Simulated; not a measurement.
# Si10Fe4, a composed functional: a self-consistent calculation at fixed positions

Program: an electronic-structure code (development build), plane waves with its own PAW datasets. The cell is a slab in vacuum. It was generated, and needn't be a real material.

## Input

Lengths are in Å, energies in eV and positions fractional. Keys for the starting density, mixing and convergence are left out.

```yaml
crystal:
  lattice:
    - [2.537047, 0.0, 0.0]
    - [0.155996, 8.273417, 0.0]
    - [0.0, 0.0, 24.57885394]
  atoms:
    - { symbol: Si, position: [0.006155, 0.531138, 0.55243278] }
    - { symbol: Si, position: [0.955131, 0.984952, 0.3696815] }
    - { symbol: Si, position: [0.049634, 0.179613, 0.56866379] }
    - { symbol: Si, position: [0.920122, 0.920312, 0.61084251] }
    - { symbol: Si, position: [0.063462, 0.801596, 0.52040376] }
    - { symbol: Si, position: [0.872191, 0.06796, 0.47637625] }
    - { symbol: Si, position: [0.980962, 0.696254, 0.34582573] }
    - { symbol: Si, position: [0.089414, 0.442733, 0.64570719] }
    - { symbol: Si, position: [0.918796, 0.333516, 0.39605409] }
    - { symbol: Si, position: [0.882824, 0.542954, 0.44013226] }
    - { symbol: Fe, position: [0.561243, 0.655726, 0.60178844] }
    - { symbol: Fe, position: [0.561936, 0.812144, 0.4318516] }
    - { symbol: Fe, position: [0.561168, 0.30604, 0.48283853] }
    - { symbol: Fe, position: [0.444708, 0.217643, 0.65417427] }
kpoints:
  mp_grid: { grid: [7, 2, 1], shift: [0.0, 0.5, 0.0] }
magnetization:
  spin_polarized: false
scf:
  occupations: { method: gaussian, width: 0.0364 }
  lower_state_search: "off"
hamiltonian:
  pseudopotentials: { kind: paw }
  xc:
    exchange: { pbe: { weight: 1.0, kappa: 0.972, mu: 0.1694 } }
    correlation: lda
efield:
  axis: 3
  dipole_correction: true
basis:
  ecutwfc: 420
```

## Result

- Free energy: -24377.8495 eV per cell, -1741.2750 eV per atom (its zero depends on the PAW datasets)
- Energy extrapolated to zero smearing: -24377.8453 eV per cell
- Valence electrons: 104
- k-points at the start of the run: 7
- Spin: not polarised

Electrons near each atom are the smooth valence density's integral over a sphere (radii in Å: Si 1.40, Fe 1.40). The spheres may overlap, only waves up to 11 Å⁻¹ are summed, and the values aren't ionic charges.

| Atom | Electrons |
|---|---|
| Si 1 | 4.49 |
| Si 2 | 3.42 |
| Si 3 | 3.63 |
| Si 4 | 3.48 |
| Si 5 | 3.73 |
| Si 6 | 3.82 |
| Si 7 | 3.25 |
| Si 8 | 3.89 |
| Si 9 | 3.68 |
| Si 10 | 3.92 |
| Fe 11 | 16.72 |
| Fe 12 | 16.21 |
| Fe 13 | 16.31 |
| Fe 14 | 15.99 |

Long-wave Fourier components of the smooth valence density, as its integral over the cell times exp(-iG·r), in electrons:

| h k l | d, Å | Re | Im |
|---|---|---|---|
| 0 0 1 | 24.579 | -84.2 | 12.8 |
| 0 0 2 | 12.289 | 38.6 | -13.3 |
| 0 1 0 | 8.273 | -5.53 | -1.17 |
| 0 0 3 | 8.193 | 2.81 | -0.57 |
| 0 1 1 | 7.841 | 15.8 | -6.06 |
| 0 1 -1 | 7.841 | -5.62 | 4.11 |
| 0 1 2 | 6.863 | -14.3 | 12.3 |
| 0 1 -2 | 6.863 | 6.52 | -4.73 |
| 0 0 4 | 6.145 | -19.4 | 19.3 |
| 0 1 3 | 5.822 | 1.41 | -9.55 |
| 0 1 -3 | 5.822 | 2.56 | 8.90 |
| 0 1 4 | 4.933 | 11.3 | -5.13 |
| 0 1 -4 | 4.933 | -10.9 | -18.9 |
| 0 0 5 | 4.916 | 12.6 | -30.2 |

This state isn't known to be the ground state.
